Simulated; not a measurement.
# Ge2Lu, r2SCAN: a self-consistent calculation at fixed positions

Program: an electronic-structure code (development build), plane waves with its own PAW datasets. The cell is a known structure type with other elements put in, at an estimated volume, with no exact symmetry. It was generated, and needn't be a real material.

## Input

Lengths are in Å, energies in eV and positions fractional. Keys for the starting density, mixing and convergence are left out.

```yaml
crystal:
  lattice:
    - [4.0375533, 0.06493994, -0.08989489]
    - [-1.96253722, 3.42747942, 0.07779521]
    - [-0.09710493, 0.04097221, 4.20147654]
  atoms:
    - { symbol: Ge, position: [0.332647, 0.660249, 0.489791] }
    - { symbol: Ge, position: [0.664357, 0.316137, 0.508785] }
    - { symbol: Lu, position: [0.005899, 0.988386, 0.007897] }
kpoints:
  mp_grid: { grid: [5, 5, 4], shift: [0.0, 0.5, 0.0] }
magnetization:
  spin_polarized: false
scf:
  occupations: { method: fermi_dirac }
  lower_state_search: "off"
hamiltonian:
  pseudopotentials: { kind: paw }
  xc: r2scan
basis:
  ecutwfc: 500
```

## Result

- Free energy: -23349.9539 eV per cell, -7783.3180 eV per atom (its zero depends on the PAW datasets)
- Energy extrapolated to zero smearing: -23349.9293 eV per cell
- Valence electrons: 53
- k-points at the start of the run: 51
- Spin: not polarised

Electrons near each atom are the smooth valence density's integral over a sphere (radii in Å: Ge 1.40, Lu 1.40). The spheres may overlap, only waves up to 11 Å⁻¹ are summed, and the values aren't ionic charges.

| Atom | Electrons |
|---|---|
| Ge 1 | 13.41 |
| Ge 2 | 13.41 |
| Lu 3 | 22.86 |

Long-wave Fourier components of the smooth valence density, as the integral over the cell of the density times exp(-iG·r), in electrons:

| h k l | d, Å | Re | Im |
|---|---|---|---|
| 0 0 1 | 4.198 | -2.59 | -1.10 |
| 1 0 0 | 3.535 | 8.02 | -0.80 |
| 0 1 0 | 3.458 | 8.60 | 0.62 |
| 1 -1 0 | 3.435 | 7.34 | -1.32 |
| 1 0 -1 | 2.744 | 26.4 | 0.26 |
| 1 -1 -1 | 2.725 | 24.8 | -1.57 |
| 0 1 1 | 2.696 | 25.5 | 1.12 |
| 1 0 1 | 2.665 | 24.0 | -1.27 |
| 0 1 -1 | 2.643 | 23.1 | 2.45 |
| 1 -1 1 | 2.596 | 25.5 | -3.09 |
| 0 0 2 | 2.099 | 28.0 | -1.16 |
| 1 1 0 | 2.030 | 27.5 | 1.70 |
| 2 -1 0 | 2.016 | 27.2 | -2.67 |
| 1 -2 0 | 1.974 | 26.4 | -4.25 |

This state isn't known to be the ground state.
